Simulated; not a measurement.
# Ir2O4, PBE +U: a self-consistent calculation at fixed positions

Program: an electronic-structure code (development build), plane waves with its own PAW datasets. The cell is a known structure type with other elements put in, at an estimated volume. It was generated, and needn't be a real material.

## Input

Lengths are in Å, energies in eV and positions fractional. Keys for the starting density, mixing and convergence are left out.

```yaml
crystal:
  lattice:
    - [4.6800703, 0.0, 0.0]
    - [0.0, 4.6800703, 0.0]
    - [0.0, 0.0, 3.07645206]
  atoms:
    - { symbol: Ir, position: [0.0, 0.0, 0.0], spin: 5.0 }
    - { symbol: Ir, position: [0.5, 0.5, 0.5], spin: 5.0 }
    - { symbol: O, position: [0.304, 0.304, 0.0] }
    - { symbol: O, position: [0.696, 0.696, 0.0] }
    - { symbol: O, position: [0.804, 0.196, 0.5] }
    - { symbol: O, position: [0.196, 0.804, 0.5] }
kpoints:
  mp_grid: { grid: [4, 4, 6], shift: [0.0, 0.0, 0.0] }
magnetization:
  spin_polarized: true
scf:
  occupations: { method: fermi_dirac }
hamiltonian:
  pseudopotentials: { kind: paw }
  xc: pbe
  hubbard:
    projectors: all-electron-ortho-atomic
    sites: [{ species: Ir, l: d, u_eff: 1.4 }]
basis:
  ecutwfc: 420
```

## Result

- Free energy: -26132.9613 eV per cell, -4355.4935 eV per atom (its zero depends on the PAW datasets)
- Energy extrapolated to zero smearing: -26132.9050 eV per cell
- Valence electrons: 58
- k-points at the start of the run: 24
- Spin: collinear, with every site's spin moment under 0.01 μB

Electrons near each atom are the smooth valence density's integral over a sphere (radii in Å: Ir 1.40, O 0.95). The spheres may overlap, only waves up to 11 Å⁻¹ are summed, and the values aren't ionic charges.

| Atom | Electrons |
|---|---|
| Ir 1 | 16.39 |
| Ir 2 | 16.39 |
| O 3 | 5.72 |
| O 4 | 5.72 |
| O 5 | 5.72 |
| O 6 | 5.72 |

Long-wave Fourier components of the smooth valence density, as its integral over the cell times exp(-iG·r), in electrons:

| h k l | d, Å | Re | Im |
|---|---|---|---|
| 1 1 0 | 3.309 | 23.3 | 0.00 |
| 1 -1 0 | 3.309 | 23.3 | 0.00 |
| 0 1 1 | 2.571 | 11.4 | 0.00 |
| 0 1 -1 | 2.571 | 11.4 | 0.00 |
| 1 0 1 | 2.571 | 11.4 | 0.00 |
| 1 0 -1 | 2.571 | 11.4 | 0.00 |
| 0 2 0 | 2.340 | 3.63 | 0.00 |
| 2 0 0 | 2.340 | 3.63 | 0.00 |
| 1 1 1 | 2.253 | -12.2 | 0.00 |
| 1 1 -1 | 2.253 | -12.2 | 0.00 |
| 1 -1 1 | 2.253 | 12.2 | 0.00 |
| 1 -1 -1 | 2.253 | 12.2 | 0.00 |
| 1 2 0 | 2.093 | 7.54 | 0.00 |
| 1 -2 0 | 2.093 | -7.54 | 0.00 |

This state isn't known to be the ground state.
